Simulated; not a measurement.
# SmNi2Si2, PBE: a self-consistent calculation at fixed positions

Program: an electronic-structure code (development build), plane waves with its own PAW datasets. The cell matches entry 1537817 of the Crystallography Open Database, at 1.042 times its volume per atom.

## Input

Lengths are in Å, energies in eV and positions fractional. Keys for the starting density, mixing and convergence are left out.

```yaml
crystal:
  lattice:
    - [-2.02616792, 2.02616792, 4.85479364]
    - [2.02616792, -2.02616792, 4.85479364]
    - [2.02616792, 2.02616792, -4.85479364]
  atoms:
    - { symbol: Sm, position: [0.0, 0.0, 0.0], spin: -5.0 }
    - { symbol: Ni, position: [0.75, 0.25, 0.5], spin: 2.0 }
    - { symbol: Ni, position: [0.25, 0.75, 0.5], spin: 2.0 }
    - { symbol: Si, position: [0.368, 0.368, 0.0] }
    - { symbol: Si, position: [0.632, 0.632, 0.0] }
kpoints:
  mp_grid: { grid: [5, 5, 6], shift: [0.5, 0.5, 0.0] }
magnetization:
  spin_polarized: true
scf:
  occupations: { method: gaussian, width: 0.0917 }
hamiltonian:
  pseudopotentials: { kind: paw }
  xc: pbe
basis:
  ecutwfc: 420
```

## Result

- Free energy: -21199.1799 eV per cell, -4239.8360 eV per atom (its zero depends on the PAW datasets)
- Energy extrapolated to zero smearing: -21199.1550 eV per cell
- Valence electrons: 60
- k-points at the start of the run: 76 (the crystal's symmetry wasn't imposed)
- Spin: collinear
- Total spin moment of the cell: about -5.8 μB

Electrons near each atom are the smooth valence density's integral over a sphere (radii in Å: Sm 1.40, Ni 1.38, Si 1.40). The spheres may overlap, only waves up to 11 Å⁻¹ are summed, and the values aren't ionic charges. The spin moments are the program's own, from other spheres that don't overlap.

| Atom | Electrons | Spin moment, μB |
|---|---|---|
| Sm 1 | 13.73 | -5.47 |
| Ni 2 | 17.88 | -0.04 |
| Ni 3 | 17.88 | -0.04 |
| Si 4 | 3.59 | 0.00 |
| Si 5 | 3.59 | 0.00 |

Long-wave Fourier components of the smooth valence density, as its integral over the cell times exp(-iG·r), in electrons:

| h k l | d, Å | Re | Im |
|---|---|---|---|
| 1 1 -1 | 4.855 | -20.3 | 0.00 |
| 0 1 0 | 3.740 | 8.08 | 0.00 |
| 0 1 -1 | 3.740 | 8.08 | 0.00 |
| 1 0 0 | 3.740 | 8.08 | 0.00 |
| 1 0 -1 | 3.740 | 8.08 | 0.00 |
| 0 0 1 | 2.865 | -16.5 | 0.00 |
| 1 -1 0 | 2.865 | -16.5 | 0.00 |
| 1 2 -2 | 2.529 | 8.13 | 0.00 |
| 1 2 -1 | 2.529 | 8.13 | 0.00 |
| 2 1 -2 | 2.529 | 8.13 | 0.00 |
| 2 1 -1 | 2.529 | 8.13 | 0.00 |
| 0 2 -1 | 2.468 | 31.3 | 0.00 |
| 1 1 0 | 2.468 | 31.3 | 0.00 |
| 1 1 -2 | 2.468 | 31.3 | 0.00 |

This state isn't known to be the ground state. An open f shell has many self-consistent states, and a run often ends in a higher one.
